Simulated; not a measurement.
# Ni2Sr2O6, PBE: a self-consistent calculation at fixed positions

Program: an electronic-structure code (development build), plane waves with its own PAW datasets. The cell is a known structure type with other elements put in, at an estimated volume. It was generated, and needn't be a real material.

## Input

Lengths are in Å, energies in eV and positions fractional. Keys for the starting density, mixing and convergence are left out.

```yaml
crystal:
  lattice:
    - [4.05714928, 0.0, 0.0]
    - [0.0, 4.05714928, 0.0]
    - [0.0, 0.0, 8.11429855]
  atoms:
    - { symbol: Ni, position: [0.0, 0.0, 0.0] }
    - { symbol: Ni, position: [0.0, 0.0, 0.5] }
    - { symbol: Sr, position: [0.5, 0.5, 0.25] }
    - { symbol: Sr, position: [0.5, 0.5, 0.75] }
    - { symbol: O, position: [0.5, 0.0, 0.0] }
    - { symbol: O, position: [0.5, 0.0, 0.5] }
    - { symbol: O, position: [0.0, 0.5, 0.0] }
    - { symbol: O, position: [0.0, 0.5, 0.5] }
    - { symbol: O, position: [0.0, 0.0, 0.25] }
    - { symbol: O, position: [0.0, 0.0, 0.75] }
kpoints:
  mp_grid: { grid: [5, 5, 3], shift: [0.0, 0.0, 0.0] }
magnetization:
  spin_polarized: false
scf:
  occupations: { method: gaussian, width: 0.0184 }
hamiltonian:
  pseudopotentials: { kind: paw }
  xc: pbe
basis:
  ecutwfc: 420
```

## Result

- Free energy: -22171.3033 eV per cell, -2217.1303 eV per atom (its zero depends on the PAW datasets)
- Energy extrapolated to zero smearing: -22171.2995 eV per cell
- Valence electrons: 92
- k-points at the start of the run: 12
- Spin: not polarised

Electrons near each atom are the smooth valence density's integral over a sphere (radii in Å: Ni 1.38, Sr 1.40, O 0.95). The spheres may overlap, only waves up to 11 Å⁻¹ are summed, and the values aren't ionic charges.

| Atom | Electrons |
|---|---|
| Ni 1 | 17.77 |
| Ni 2 | 17.77 |
| Sr 3 | 7.99 |
| Sr 4 | 7.99 |
| O 5 | 5.51 |
| O 6 | 5.51 |
| O 7 | 5.51 |
| O 8 | 5.51 |
| O 9 | 5.51 |
| O 10 | 5.51 |

Long-wave Fourier components of the smooth valence density, as the integral over the cell of the density times exp(-iG·r), in electrons:

| h k l | d, Å | Re | Im |
|---|---|---|---|
| 0 1 0 | 4.057 | 27.9 | 0.00 |
| 1 0 0 | 4.057 | 27.9 | 0.00 |
| 0 0 2 | 4.057 | 27.9 | 0.00 |
| 1 1 0 | 2.869 | 26.3 | 0.00 |
| 1 -1 0 | 2.869 | 26.3 | 0.00 |
| 0 1 2 | 2.869 | 26.3 | 0.00 |
| 0 1 -2 | 2.869 | 26.3 | 0.00 |
| 1 0 2 | 2.869 | 26.3 | 0.00 |
| 1 0 -2 | 2.869 | 26.3 | 0.00 |
| 1 1 2 | 2.342 | -4.67 | 0.00 |
| 1 1 -2 | 2.342 | -4.67 | 0.00 |
| 1 -1 2 | 2.342 | -4.67 | 0.00 |
| 1 -1 -2 | 2.342 | -4.67 | 0.00 |
| 0 2 0 | 2.029 | 43.9 | 0.00 |

This state isn't known to be the ground state. Spin polarisation was switched off, and a magnetic state may lie much lower.
